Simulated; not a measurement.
# Rb7Na4, a composed functional: a self-consistent calculation at fixed positions

Program: an electronic-structure code (development build), plane waves with its own PAW datasets. The system is an isolated atom, molecule or cluster in a periodic box.

## Input

Lengths are in Å, energies in eV and positions fractional. Keys for the starting density, mixing and convergence are left out.

```yaml
crystal:
  lattice:
    - [15.293419, 0.0, 0.0]
    - [0.0, 13.872646, 0.0]
    - [0.0, 0.0, 13.670061]
  atoms:
    - { symbol: Rb, position: [0.500460569, 0.481331426, 0.49925347] }
    - { symbol: Na, position: [0.381341958, 0.451258015, 0.278244852] }
    - { symbol: Na, position: [0.56385235, 0.726750486, 0.518867383] }
    - { symbol: Rb, position: [0.570931149, 0.301459151, 0.277298952] }
    - { symbol: Rb, position: [0.247864368, 0.389282922, 0.480810652] }
    - { symbol: Rb, position: [0.432139747, 0.662912177, 0.722701048] }
    - { symbol: Na, position: [0.364568592, 0.42222542, 0.700832355] }
    - { symbol: Rb, position: [0.446131786, 0.694666939, 0.297798575] }
    - { symbol: Na, position: [0.687329517, 0.334592284, 0.499094732] }
    - { symbol: Rb, position: [0.555604855, 0.273249514, 0.699221974] }
    - { symbol: Rb, position: [0.752135632, 0.577335882, 0.517612344] }
kpoints:
  mp_grid: { grid: [1, 1, 1], shift: [0.0, 0.0, 0.0] }
magnetization:
  spin_polarized: true
scf:
  occupations: { method: fermi_dirac }
hamiltonian:
  pseudopotentials: { kind: paw }
  xc:
    exchange: { pbe: { weight: 1.0, kappa: 0.803, mu: 0.1839 } }
    correlation: pbesol
basis:
  ecutwfc: 420
```

## Result

- Free energy: -28705.4891 eV per cell, -2609.5899 eV per atom (its zero depends on the PAW datasets)
- Energy extrapolated to zero smearing: -28705.1923 eV per cell
- Valence electrons: 99
- k-points at the start of the run: 1
- Spin: collinear, with every site's spin moment under 0.01 μB

Electrons near each atom are the smooth valence density's integral over a sphere (radii in Å: Rb 1.40, Na 1.40). The spheres may overlap, only waves up to 11 Å⁻¹ are summed, and the values aren't ionic charges.

| Atom | Electrons |
|---|---|
| Rb 1 | 7.48 |
| Na 2 | 8.28 |
| Na 3 | 8.29 |
| Rb 4 | 7.44 |
| Rb 5 | 7.44 |
| Rb 6 | 7.44 |
| Na 7 | 8.29 |
| Rb 8 | 7.44 |
| Na 9 | 8.29 |
| Rb 10 | 7.44 |
| Rb 11 | 7.44 |

Long-wave Fourier components of the smooth valence density, as its integral over the cell times exp(-iG·r), in electrons:

| h k l | d, Å | Re | Im |
|---|---|---|---|
| 1 0 0 | 15.293 | -64.2 | -0.78 |
| 0 1 0 | 13.873 | -56.1 | -9.47 |
| 0 0 1 | 13.670 | -55.6 | 0.56 |
| 1 1 0 | 10.275 | 33.3 | 8.59 |
| 1 -1 0 | 10.275 | 31.0 | 5.53 |
| 1 0 1 | 10.192 | 29.3 | -8.61 |
| 1 0 -1 | 10.192 | 29.9 | -8.49 |
| 0 1 1 | 9.737 | 32.9 | 4.01 |
| 0 1 -1 | 9.737 | 33.4 | 2.76 |
| 1 1 1 | 8.214 | -12.1 | 2.35 |
| 1 1 -1 | 8.214 | -10.9 | 7.63 |
| 1 -1 1 | 8.214 | -17.9 | 0.53 |
| 1 -1 -1 | 8.214 | -19.4 | -0.72 |
| 2 0 0 | 7.647 | 13.6 | 4.38 |

This state isn't known to be the ground state.
